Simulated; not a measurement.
# Rb2Cl6Pb, BLYP: a self-consistent calculation at fixed positions

Program: an electronic-structure code (development build), plane waves with its own PAW datasets. The cell matches entry 1541551 of the Crystallography Open Database, at 0.973 times its volume per atom.

## Input

Lengths are in Å, energies in eV and positions fractional. Keys for the starting density, mixing and convergence are left out.

```yaml
crystal:
  lattice:
    - [0.0, 5.06315792, 5.06315792]
    - [5.06315792, 0.0, 5.06315792]
    - [5.06315792, 5.06315792, 0.0]
  atoms:
    - { symbol: Rb, position: [0.25, 0.25, 0.25] }
    - { symbol: Rb, position: [0.75, 0.75, 0.75] }
    - { symbol: Cl, position: [0.76, 0.24, 0.24] }
    - { symbol: Cl, position: [0.24, 0.76, 0.24] }
    - { symbol: Cl, position: [0.24, 0.76, 0.76] }
    - { symbol: Cl, position: [0.76, 0.24, 0.76] }
    - { symbol: Cl, position: [0.24, 0.24, 0.76] }
    - { symbol: Cl, position: [0.76, 0.76, 0.24] }
    - { symbol: Pb, position: [0.0, 0.0, 0.0] }
kpoints:
  mp_grid: { grid: [3, 3, 3], shift: [0.0, 0.0, 0.0] }
magnetization:
  spin_polarized: false
scf:
  occupations: { method: fermi_dirac }
  lower_state_search: "off"
hamiltonian:
  pseudopotentials: { kind: paw }
  xc: blyp
basis:
  ecutwfc: 420
```

## Result

- Free energy: -25012.3150 eV per cell, -2779.1461 eV per atom (its zero depends on the PAW datasets)
- Energy extrapolated to zero smearing: -25012.3150 eV per cell
- Valence electrons: 74
- k-points at the start of the run: 4
- Spin: not polarised

Electrons near each atom are the smooth valence density's integral over a sphere (radii in Å: Rb 1.40, Cl 1.28, Pb 1.40). The spheres may overlap, only waves up to 11 Å⁻¹ are summed, and the values aren't ionic charges.

| Atom | Electrons |
|---|---|
| Rb 1 | 7.43 |
| Rb 2 | 7.43 |
| Cl 3 | 6.25 |
| Cl 4 | 6.25 |
| Cl 5 | 6.25 |
| Cl 6 | 6.25 |
| Cl 7 | 6.25 |
| Cl 8 | 6.25 |
| Pb 9 | 12.23 |

Long-wave Fourier components of the smooth valence density, as its integral over the cell times exp(-iG·r), in electrons:

| h k l | d, Å | Re | Im |
|---|---|---|---|
| 0 0 1 | 5.846 | 13.6 | 0.00 |
| 0 1 0 | 5.846 | 13.6 | 0.00 |
| 1 0 0 | 5.846 | 13.6 | 0.00 |
| 1 1 1 | 5.846 | 13.6 | 0.00 |
| 0 1 1 | 5.063 | 8.84 | 0.00 |
| 1 0 1 | 5.063 | 8.84 | 0.00 |
| 1 1 0 | 5.063 | 8.84 | 0.00 |
| 1 2 1 | 3.580 | 10.1 | 0.00 |
| 2 1 1 | 3.580 | 10.1 | 0.00 |
| 0 1 -1 | 3.580 | 10.1 | 0.00 |
| 1 0 -1 | 3.580 | 10.1 | 0.00 |
| 1 1 2 | 3.580 | 10.1 | 0.00 |
| 1 -1 0 | 3.580 | 10.1 | 0.00 |
| 0 1 2 | 3.053 | 7.08 | 0.00 |

This state isn't known to be the ground state.
